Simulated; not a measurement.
# O2LiCr, r2SCAN: a self-consistent calculation at fixed positions

Program: an electronic-structure code (development build), plane waves with its own PAW datasets. The cell matches entry 1532839 of the Crystallography Open Database, at 1.019 times its volume per atom.

## Input

Lengths are in Å, energies in eV and positions fractional. Keys for the starting density, mixing and convergence are left out.

```yaml
crystal:
  lattice:
    - [2.919053, 0.0, 0.0]
    - [-1.459527, 2.527975, 0.0]
    - [0.0, -1.685313, 4.840306]
  atoms:
    - { symbol: O, position: [0.2416, 0.4832, 0.7248] }
    - { symbol: O, position: [0.7584, 0.5168, 0.2752] }
    - { symbol: Li, position: [0.0, 0.0, 0.0] }
    - { symbol: Cr, position: [0.5, 0.0, 0.5] }
kpoints:
  mp_grid: { grid: [7, 7, 4], shift: [0.0, 0.0, 0.0] }
magnetization:
  spin_polarized: false
scf:
  occupations: { method: fermi_dirac }
  lower_state_search: "off"
hamiltonian:
  pseudopotentials: { kind: paw }
  xc: r2scan
basis:
  ecutwfc: 500
```

## Result

- Free energy: -4727.4443 eV per cell, -1181.8611 eV per atom (its zero depends on the PAW datasets)
- Energy extrapolated to zero smearing: -4727.3830 eV per cell
- Valence electrons: 29
- k-points at the start of the run: 60
- Spin: not polarised

Electrons near each atom are the smooth valence density's integral over a sphere (radii in Å: O 0.95, Li 1.40, Cr 1.40). The spheres may overlap, only waves up to 11 Å⁻¹ are summed, and the values aren't ionic charges.

| Atom | Electrons |
|---|---|
| O 1 | 5.76 |
| O 2 | 5.76 |
| Li 3 | 3.21 |
| Cr 4 | 14.10 |

Long-wave Fourier components of the smooth valence density, as its integral over the cell times exp(-iG·r), in electrons:

| h k l | d, Å | Re | Im |
|---|---|---|---|
| 0 0 1 | 4.840 | -11.0 | 0.00 |
| 1 0 0 | 2.490 | -6.04 | 0.00 |
| 1 -1 0 | 2.490 | -6.04 | 0.00 |
| 0 1 -1 | 2.490 | -6.04 | 0.00 |
| 0 0 2 | 2.420 | 2.35 | 0.00 |
| 1 -1 1 | 2.387 | 2.05 | 0.00 |
| 0 1 0 | 2.387 | 2.05 | 0.00 |
| 1 0 -1 | 2.387 | 2.05 | 0.00 |
| 1 0 1 | 2.075 | 14.6 | 0.00 |
| 0 1 -2 | 2.075 | 14.6 | 0.00 |
| 1 -1 -1 | 2.075 | 14.6 | 0.00 |
| 1 0 -2 | 1.907 | -3.37 | 0.00 |
| 0 1 1 | 1.907 | -3.37 | 0.00 |
| 1 -1 2 | 1.907 | -3.37 | 0.00 |

This state isn't known to be the ground state.
